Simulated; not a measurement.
# ReF6Bi2, r2SCAN: a self-consistent calculation at fixed positions

Program: an electronic-structure code (development build), plane waves with its own PAW datasets. The cell is a known structure type with other elements put in, at an estimated volume. It was generated, and needn't be a real material.

## Input

Lengths are in Å, energies in eV and positions fractional. Keys for the starting density, mixing and convergence are left out.

```yaml
crystal:
  lattice:
    - [2.83877853, 4.91690494, 0.0]
    - [-2.83877853, 4.91690494, 0.0]
    - [0.0, 0.0, 4.46968077]
  atoms:
    - { symbol: Re, position: [0.0, 0.0, 0.0] }
    - { symbol: F, position: [0.3151, 0.8425, 0.2231] }
    - { symbol: F, position: [0.8424, 0.3151, 0.2231] }
    - { symbol: F, position: [0.8425, 0.8424, 0.2231] }
    - { symbol: F, position: [0.1576, 0.1575, 0.7769] }
    - { symbol: F, position: [0.1575, 0.6849, 0.7769] }
    - { symbol: F, position: [0.6849, 0.1576, 0.7769] }
    - { symbol: Bi, position: [0.3333, 0.3334, 0.2971] }
    - { symbol: Bi, position: [0.6667, 0.6666, 0.7029] }
kpoints:
  mp_grid: { grid: [4, 4, 4], shift: [0.0, 0.0, 0.5] }
magnetization:
  spin_polarized: false
scf:
  occupations: { method: fermi_dirac }
  lower_state_search: "off"
hamiltonian:
  pseudopotentials: { kind: paw }
  xc: r2scan
basis:
  ecutwfc: 500
```

## Result

- Free energy: -40554.9774 eV per cell, -4506.1086 eV per atom (its zero depends on the PAW datasets)
- Energy extrapolated to zero smearing: -40554.8462 eV per cell
- Valence electrons: 87
- k-points at the start of the run: 20
- Spin: not polarised

Electrons near each atom are the smooth valence density's integral over a sphere (radii in Å: Re 1.40, F 0.96, Bi 1.40). The spheres may overlap, only waves up to 11 Å⁻¹ are summed, and the values aren't ionic charges.

| Atom | Electrons |
|---|---|
| Re 1 | 15.50 |
| F 2 | 6.82 |
| F 3 | 6.82 |
| F 4 | 6.82 |
| F 5 | 6.82 |
| F 6 | 6.82 |
| F 7 | 6.82 |
| Bi 8 | 12.61 |
| Bi 9 | 12.61 |

Long-wave Fourier components of the smooth valence density, as its integral over the cell times exp(-iG·r), in electrons:

| h k l | d, Å | Re | Im |
|---|---|---|---|
| 0 1 0 | 4.917 | 9.08 | 0.00 |
| 1 0 0 | 4.917 | 9.09 | 0.00 |
| 1 1 0 | 4.917 | 9.09 | 0.00 |
| 0 0 1 | 4.470 | 10.9 | 0.00 |
| 0 1 1 | 3.307 | 6.92 | 0.00 |
| 0 1 -1 | 3.307 | 18.6 | 0.00 |
| 1 0 1 | 3.307 | 6.91 | 0.00 |
| 1 0 -1 | 3.307 | 18.6 | 0.00 |
| 1 1 1 | 3.307 | 18.6 | 0.00 |
| 1 1 -1 | 3.307 | 6.91 | 0.00 |
| 1 2 0 | 2.839 | 12.1 | -0.01 |
| 1 -1 0 | 2.839 | 12.1 | -0.01 |
| 2 1 0 | 2.839 | 12.1 | 0.01 |
| 0 2 0 | 2.458 | -13.7 | 0.00 |

This state isn't known to be the ground state.
